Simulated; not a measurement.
# SbMnPd2, PBE: a self-consistent calculation at fixed positions

Program: an electronic-structure code (development build), plane waves with its own PAW datasets. The cell is strained, with displaced atoms. It was generated, and needn't be a real material.

## Input

Lengths are in Å, energies in eV and positions fractional. Keys for the starting density, mixing and convergence are left out.

```yaml
crystal:
  lattice:
    - [-0.013799, 3.241765, 3.22612]
    - [3.34295, 0.028258, 3.184063]
    - [3.308724, 3.165482, 0.062484]
  atoms:
    - { symbol: Sb, position: [0.993668, 0.007429, 0.001572] }
    - { symbol: Mn, position: [0.505426, 0.49581, 0.506003] }
    - { symbol: Pd, position: [0.255666, 0.244918, 0.238321] }
    - { symbol: Pd, position: [0.755881, 0.742554, 0.749853] }
kpoints:
  mp_grid: { grid: [5, 5, 5], shift: [0.5, 0.5, 0.5] }
magnetization:
  spin_polarized: false
scf:
  occupations: { method: fermi_dirac }
  lower_state_search: "off"
hamiltonian:
  pseudopotentials: { kind: paw }
  xc: pbe
basis:
  ecutwfc: 420
```

## Result

- Free energy: -24328.2382 eV per cell, -6082.0596 eV per atom (its zero depends on the PAW datasets)
- Energy extrapolated to zero smearing: -24328.0821 eV per cell
- Valence electrons: 66
- k-points at the start of the run: 63
- Spin: not polarised

Electrons near each atom are the smooth valence density's integral over a sphere (radii in Å: Sb 1.40, Mn 1.40, Pd 1.40). The spheres may overlap, only waves up to 11 Å⁻¹ are summed, and the values aren't ionic charges.

| Atom | Electrons |
|---|---|
| Sb 1 | 13.14 |
| Mn 2 | 14.21 |
| Pd 3 | 17.35 |
| Pd 4 | 17.35 |

Long-wave Fourier components of the smooth valence density, as the integral over the cell of the density times exp(-iG·r), in electrons:

| h k l | d, Å | Re | Im |
|---|---|---|---|
| 1 0 0 | 3.781 | -1.29 | 0.82 |
| 1 1 1 | 3.761 | -2.10 | 0.33 |
| 0 1 0 | 3.712 | -1.54 | -0.80 |
| 0 0 1 | 3.661 | -0.37 | 0.38 |
| 0 1 1 | 3.332 | -4.48 | -2.61 |
| 1 0 1 | 3.188 | -4.39 | -0.53 |
| 1 1 0 | 3.172 | -4.36 | -0.23 |
| 1 -1 0 | 2.321 | 33.5 | -1.30 |
| 1 2 1 | 2.305 | 33.3 | 0.83 |
| 1 0 -1 | 2.290 | 33.0 | -0.94 |
| 2 1 1 | 2.287 | 33.0 | -0.45 |
| 1 1 2 | 2.287 | 32.9 | 0.49 |
| 0 1 -1 | 2.213 | 31.8 | 0.33 |
| 1 -1 -1 | 2.003 | -1.28 | 0.69 |

This state isn't known to be the ground state. Spin polarisation was switched off, and a magnetic state may lie much lower.
